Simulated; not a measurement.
# Si10La10Ru10, a composed functional: a self-consistent calculation at fixed positions

Program: an electronic-structure code (development build), plane waves with its own PAW datasets. The cell is a slab in vacuum. It was generated, and needn't be a real material.

## Input

Lengths are in Å, energies in eV and positions fractional. Keys for the starting density, mixing and convergence are left out.

```yaml
crystal:
  lattice:
    - [4.359926, 0.0, 0.0]
    - [-0.169611, 8.240187, 0.0]
    - [0.0, 0.0, 27.194892]
  atoms:
    - { symbol: Si, position: [0.236353, 0.965867, 0.074503] }
    - { symbol: Si, position: [0.221772, 0.226264, 0.223446] }
    - { symbol: Si, position: [0.184058, 0.482055, 0.346384] }
    - { symbol: Si, position: [0.304176, 0.743286, 0.495333] }
    - { symbol: Si, position: [0.24843, 0.996079, 0.627271] }
    - { symbol: Si, position: [0.653893, 0.344029, 0.085189] }
    - { symbol: Si, position: [0.731002, 0.594447, 0.23661] }
    - { symbol: Si, position: [0.768508, 0.847522, 0.36845] }
    - { symbol: Si, position: [0.815274, 0.130647, 0.510837] }
    - { symbol: Si, position: [0.815223, 0.382704, 0.642118] }
    - { symbol: La, position: [0.303296, 0.359796, 0.014719] }
    - { symbol: La, position: [0.198383, 0.579455, 0.138074] }
    - { symbol: La, position: [0.257654, 0.879873, 0.278405] }
    - { symbol: La, position: [0.278995, 0.120491, 0.42777] }
    - { symbol: La, position: [0.249848, 0.356165, 0.553054] }
    - { symbol: La, position: [0.76196, 0.738927, 0.026699] }
    - { symbol: La, position: [0.695446, 0.992183, 0.169258] }
    - { symbol: La, position: [0.779976, 0.223837, 0.31039] }
    - { symbol: La, position: [0.738259, 0.481061, 0.442527] }
    - { symbol: La, position: [0.762555, 0.753696, 0.580629] }
    - { symbol: Ru, position: [0.281388, 0.209268, 0.128614] }
    - { symbol: Ru, position: [0.213549, 0.493563, 0.269641] }
    - { symbol: Ru, position: [0.23013, 0.712233, 0.401528] }
    - { symbol: Ru, position: [0.321516, 0.956457, 0.537538] }
    - { symbol: Ru, position: [0.312851, 0.256802, 0.669283] }
    - { symbol: Ru, position: [0.750066, 0.129914, 0.059331] }
    - { symbol: Ru, position: [0.806743, 0.340705, 0.19122] }
    - { symbol: Ru, position: [0.689395, 0.630953, 0.340902] }
    - { symbol: Ru, position: [0.708087, 0.876237, 0.461346] }
    - { symbol: Ru, position: [0.780508, 0.134194, 0.610508] }
kpoints:
  mp_grid: { grid: [4, 3, 1], shift: [0.0, 0.5, 0.0] }
magnetization:
  spin_polarized: false
scf:
  occupations: { method: methfessel_paxton, width: 0.135 }
  lower_state_search: "off"
hamiltonian:
  pseudopotentials: { kind: paw }
  xc: { exchange: rpbe, correlation: vwn5 }
basis:
  ecutwfc: 420
```

## Result

- Free energy: -129145.5454 eV per cell, -4304.8515 eV per atom (its zero depends on the PAW datasets)
- Energy extrapolated to zero smearing: -129145.5444 eV per cell
- Valence electrons: 310
- k-points at the start of the run: 7
- Spin: not polarised

Electrons near each atom are the smooth valence density's integral over a sphere (radii in Å: Si 1.40, La 1.40, Ru 1.40). The spheres may overlap, only waves up to 11 Å⁻¹ are summed, and the values aren't ionic charges.

| Atom | Electrons |
|---|---|
| Si 1 | 3.37 |
| Si 2 | 3.70 |
| Si 3 | 4.15 |
| Si 4 | 4.13 |
| Si 5 | 3.54 |
| Si 6 | 4.71 |
| Si 7 | 3.43 |
| Si 8 | 4.37 |
| Si 9 | 3.45 |
| Si 10 | 3.57 |
| La 11 | 8.41 |
| La 12 | 8.25 |
| La 13 | 8.25 |
| La 14 | 8.30 |
| La 15 | 8.29 |
| La 16 | 8.21 |
| La 17 | 8.34 |
| La 18 | 8.29 |
| La 19 | 8.31 |
| La 20 | 8.28 |
| Ru 21 | 15.36 |
| Ru 22 | 15.48 |
| Ru 23 | 15.27 |
| Ru 24 | 15.50 |
| Ru 25 | 15.02 |
| Ru 26 | 15.54 |
| Ru 27 | 15.31 |
| Ru 28 | 15.63 |
| Ru 29 | 15.33 |
| Ru 30 | 15.32 |

Long-wave Fourier components of the smooth valence density, as its integral over the cell times exp(-iG·r), in electrons:

| h k l | d, Å | Re | Im |
|---|---|---|---|
| 0 0 1 | 27.195 | -64.7 | -99.3 |
| 0 0 2 | 13.597 | 30.0 | -54.9 |
| 0 0 3 | 9.065 | 10.2 | -6.34 |
| 0 1 0 | 8.240 | 7.32 | -28.4 |
| 0 1 1 | 7.886 | -3.74 | -5.04 |
| 0 1 -1 | 7.886 | -25.3 | -56.8 |
| 0 1 2 | 7.047 | -30.1 | -8.85 |
| 0 1 -2 | 7.047 | 104 | 45.9 |
| 0 0 4 | 6.799 | -18.5 | -15.7 |
| 0 1 3 | 6.098 | -10.6 | -7.32 |
| 0 1 -3 | 6.098 | -31.8 | 4.37 |
| 0 0 5 | 5.439 | 8.94 | -19.7 |
| 0 1 4 | 5.244 | 5.84 | 6.09 |
| 0 1 -4 | 5.244 | -12.5 | 22.6 |

This state isn't known to be the ground state.
